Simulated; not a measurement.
# BiRb2SrF6, PBE: a self-consistent calculation at fixed positions

Program: an electronic-structure code (development build), plane waves with its own PAW datasets. The cell is a slab in vacuum. It was generated, and needn't be a real material.

## Input

Lengths are in Å, energies in eV and positions fractional. Keys for the starting density, mixing and convergence are left out.

```yaml
crystal:
  lattice:
    - [6.461367, 0.0, 0.0]
    - [3.218898, -5.589004, 0.0]
    - [0.0, 0.0, 18.25286247]
  atoms:
    - { symbol: Bi, position: [0.132331, 0.128386, 0.48734017] }
    - { symbol: Rb, position: [0.430022, 0.467551, 0.54675224] }
    - { symbol: Rb, position: [0.802795, 0.779256, 0.39444227] }
    - { symbol: Sr, position: [0.826198, 0.75447, 0.60555773] }
    - { symbol: F, position: [0.273733, 0.317959, 0.40459956] }
    - { symbol: F, position: [0.437151, 0.950252, 0.53472137] }
    - { symbol: F, position: [0.918988, 0.994023, 0.53823805] }
    - { symbol: F, position: [0.792745, 0.315959, 0.41003608] }
    - { symbol: F, position: [0.961065, 0.470433, 0.52845761] }
    - { symbol: F, position: [0.338781, 0.774997, 0.40445322] }
kpoints:
  mp_grid: { grid: [3, 3, 1], shift: [0.0, 0.0, 0.0] }
magnetization:
  spin_polarized: false
scf:
  occupations: { method: fermi_dirac }
hamiltonian:
  pseudopotentials: { kind: paw }
  xc: pbe
basis:
  ecutwfc: 420
efield:
  axis: 3
  dipole_correction: true
```

## Result

- Free energy: -27330.3889 eV per cell, -2733.0389 eV per atom (its zero depends on the PAW datasets)
- Energy extrapolated to zero smearing: -27330.3424 eV per cell
- Valence electrons: 85
- k-points at the start of the run: 5
- Spin: not polarised

Electrons near each atom are the smooth valence density's integral over a sphere (radii in Å: Bi 1.40, Rb 1.40, Sr 1.40, F 0.96). The spheres may overlap, only waves up to 11 Å⁻¹ are summed, and the values aren't ionic charges.

| Atom | Electrons |
|---|---|
| Bi 1 | 12.96 |
| Rb 2 | 7.44 |
| Rb 3 | 7.43 |
| Sr 4 | 8.14 |
| F 5 | 6.62 |
| F 6 | 6.80 |
| F 7 | 6.74 |
| F 8 | 6.63 |
| F 9 | 6.80 |
| F 10 | 6.61 |

Long-wave Fourier components of the smooth valence density, as its integral over the cell times exp(-iG·r), in electrons:

| h k l | d, Å | Re | Im |
|---|---|---|---|
| 0 0 1 | 18.253 | -75.2 | -5.47 |
| 0 0 2 | 9.126 | 50.8 | 7.99 |
| 0 0 3 | 6.084 | -22.4 | -5.12 |
| 1 0 0 | 5.599 | 10.7 | -2.31 |
| 0 1 0 | 5.589 | 4.89 | -0.46 |
| 1 1 0 | 5.589 | -8.32 | -9.42 |
| 1 0 1 | 5.353 | -14.0 | 4.91 |
| 1 0 -1 | 5.353 | -6.13 | 2.48 |
| 0 1 1 | 5.344 | -9.32 | 3.55 |
| 0 1 -1 | 5.344 | -1.31 | 1.41 |
| 1 1 1 | 5.344 | 2.23 | 8.00 |
| 1 1 -1 | 5.344 | 10.9 | 12.1 |
| 1 0 2 | 4.772 | 14.9 | -8.54 |
| 1 0 -2 | 4.772 | 2.13 | -5.18 |

This state isn't known to be the ground state.
